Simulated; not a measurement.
# FeAlF5N, r2SCAN: a self-consistent calculation at fixed positions

Program: an electronic-structure code (development build), plane waves with its own PAW datasets. The cell is a crystal's, with a point defect. It was generated, and needn't be a real material.

## Input

Lengths are in Å, energies in eV and positions fractional. Keys for the starting density, mixing and convergence are left out.

```yaml
crystal:
  lattice:
    - [-0.009623, 0.00604, 3.698488]
    - [3.894646, -3.237835, 1.83393]
    - [3.913342, 3.2487, -1.854026]
  atoms:
    - { symbol: Fe, position: [0.023282, 0.001646, 0.007577] }
    - { symbol: Al, position: [0.96999, 0.489778, 0.51516] }
    - { symbol: F, position: [0.019268, 0.7322, 0.729577] }
    - { symbol: F, position: [0.012126, 0.257702, 0.295889] }
    - { symbol: F, position: [0.485358, 0.483936, 0.475095] }
    - { symbol: F, position: [0.699808, 0.803443, 0.209125] }
    - { symbol: F, position: [0.290919, 0.230687, 0.796862] }
    - { symbol: "N", position: [0.565121, 0.583202, 0.967659] }
kpoints:
  mp_grid: { grid: [6, 4, 4], shift: [0.5, 0.5, 0.0] }
magnetization:
  spin_polarized: false
scf:
  occupations: { method: cold, width: 0.0139 }
  lower_state_search: "off"
hamiltonian:
  pseudopotentials: { kind: paw }
  xc: r2scan
basis:
  ecutwfc: 500
```

## Result

- Free energy: -9455.2655 eV per cell, -1181.9082 eV per atom (its zero depends on the PAW datasets)
- Energy extrapolated to zero smearing: -9455.2654 eV per cell
- Valence electrons: 59
- k-points at the start of the run: 48
- Spin: not polarised

Electrons near each atom are the smooth valence density's integral over a sphere (radii in Å: Fe 1.40, Al 1.40, F 0.96, N 1.02). The spheres may overlap, only waves up to 11 Å⁻¹ are summed, and the values aren't ionic charges.

| Atom | Electrons |
|---|---|
| Fe 1 | 14.91 |
| Al 2 | 4.35 |
| F 3 | 6.75 |
| F 4 | 6.78 |
| F 5 | 6.83 |
| F 6 | 6.71 |
| F 7 | 6.77 |
| N 8 | 4.26 |

Long-wave Fourier components of the smooth valence density, as its integral over the cell times exp(-iG·r), in electrons:

| h k l | d, Å | Re | Im |
|---|---|---|---|
| 0 0 1 | 4.999 | 10.9 | -0.53 |
| 0 1 0 | 4.985 | 4.03 | 0.77 |
| 0 1 1 | 3.904 | 16.0 | 1.07 |
| 1 0 -1 | 3.349 | 0.26 | -0.26 |
| 1 1 0 | 3.336 | 6.94 | -2.83 |
| 0 1 -1 | 3.246 | 16.7 | 4.61 |
| 1 0 0 | 3.218 | 11.2 | -2.05 |
| 1 1 -1 | 3.209 | 16.4 | -3.82 |
| 0 0 2 | 2.499 | 0.27 | 3.34 |
| 0 2 0 | 2.493 | -1.74 | -0.21 |
| 1 -1 -1 | 2.487 | -3.57 | -0.24 |
| 1 0 -2 | 2.486 | -7.44 | 1.64 |
| 1 1 1 | 2.479 | -4.83 | -4.00 |
| 1 2 0 | 2.472 | -6.16 | 0.26 |

This state isn't known to be the ground state.
